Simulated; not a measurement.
# Ge4Ca2Be4, HSE06: a self-consistent calculation at fixed positions

Program: an electronic-structure code (development build), plane waves with its own PAW datasets. The cell matches entry 7222659 of the Crystallography Open Database, at 0.993 times its volume per atom.

## Input

Lengths are in Å, energies in eV and positions fractional. Keys for the starting density, mixing and convergence are left out.

```yaml
crystal:
  lattice:
    - [4.010777, 0.0, 0.0]
    - [0.0, 4.010777, 0.0]
    - [0.0, 0.0, 9.897241]
  atoms:
    - { symbol: Ge, position: [0.25, 0.25, 0.368] }
    - { symbol: Ge, position: [0.75, 0.75, 0.632] }
    - { symbol: Ca, position: [0.25, 0.25, 0.749] }
    - { symbol: Ca, position: [0.75, 0.75, 0.251] }
    - { symbol: Be, position: [0.25, 0.25, 0.108] }
    - { symbol: Be, position: [0.75, 0.75, 0.892] }
    - { symbol: Ge, position: [0.75, 0.25, 0.0] }
    - { symbol: Ge, position: [0.25, 0.75, 0.0] }
    - { symbol: Be, position: [0.75, 0.25, 0.5] }
    - { symbol: Be, position: [0.25, 0.75, 0.5] }
kpoints:
  mp_grid: { grid: [3, 3, 1], shift: [0, 0, 0] }
magnetization:
  spin_polarized: false
scf:
  occupations: { method: cold, width: 0.0433 }
hamiltonian:
  pseudopotentials: { kind: paw }
  xc: hse06
basis:
  ecutwfc: 420
```

## Result

The hybrid ran on the mesh above. Its free energy and density were then corrected to a 5×5×2 mesh, by adding the change that a PBE run showed between the two meshes.

- Free energy: -21192.2136 eV per cell, -2119.2214 eV per atom (its zero depends on the PAW datasets)
- Valence electrons: 84
- k-points at the start of the run: 3
- Spin: not polarised

Electrons near each atom are the smooth valence density's integral over a sphere (radii in Å: Ge 1.40, Ca 1.40, Be 1.31). The spheres may overlap, only waves up to 11 Å⁻¹ are summed, and the values aren't ionic charges.

| Atom | Electrons |
|---|---|
| Ge 1 | 13.10 |
| Ge 2 | 13.10 |
| Ca 3 | 8.48 |
| Ca 4 | 8.48 |
| Be 5 | 2.17 |
| Be 6 | 2.17 |
| Ge 7 | 13.17 |
| Ge 8 | 13.17 |
| Be 9 | 1.85 |
| Be 10 | 1.85 |

Long-wave Fourier components of the smooth valence density, as its integral over the cell times exp(-iG·r), in electrons:

| h k l | d, Å | Re | Im |
|---|---|---|---|
| 0 0 1 | 9.897 | 7.79 | 0.00 |
| 0 0 2 | 4.949 | 9.49 | 0.00 |
| 0 1 1 | 3.717 | -4.11 | 0.00 |
| 0 1 -1 | 3.717 | 4.11 | 0.00 |
| 1 0 1 | 3.717 | -4.11 | 0.00 |
| 1 0 -1 | 3.717 | 4.11 | 0.00 |
| 0 0 3 | 3.299 | 34.8 | 0.00 |
| 0 1 2 | 3.116 | 18.3 | 0.00 |
| 0 1 -2 | 3.116 | -18.3 | 0.00 |
| 1 0 2 | 3.116 | 18.3 | 0.00 |
| 1 0 -2 | 3.116 | -18.3 | 0.00 |
| 1 1 0 | 2.836 | -10.5 | 0.00 |
| 1 -1 0 | 2.836 | 10.5 | 0.00 |
| 1 1 1 | 2.726 | 29.3 | 0.00 |

This state isn't known to be the ground state.
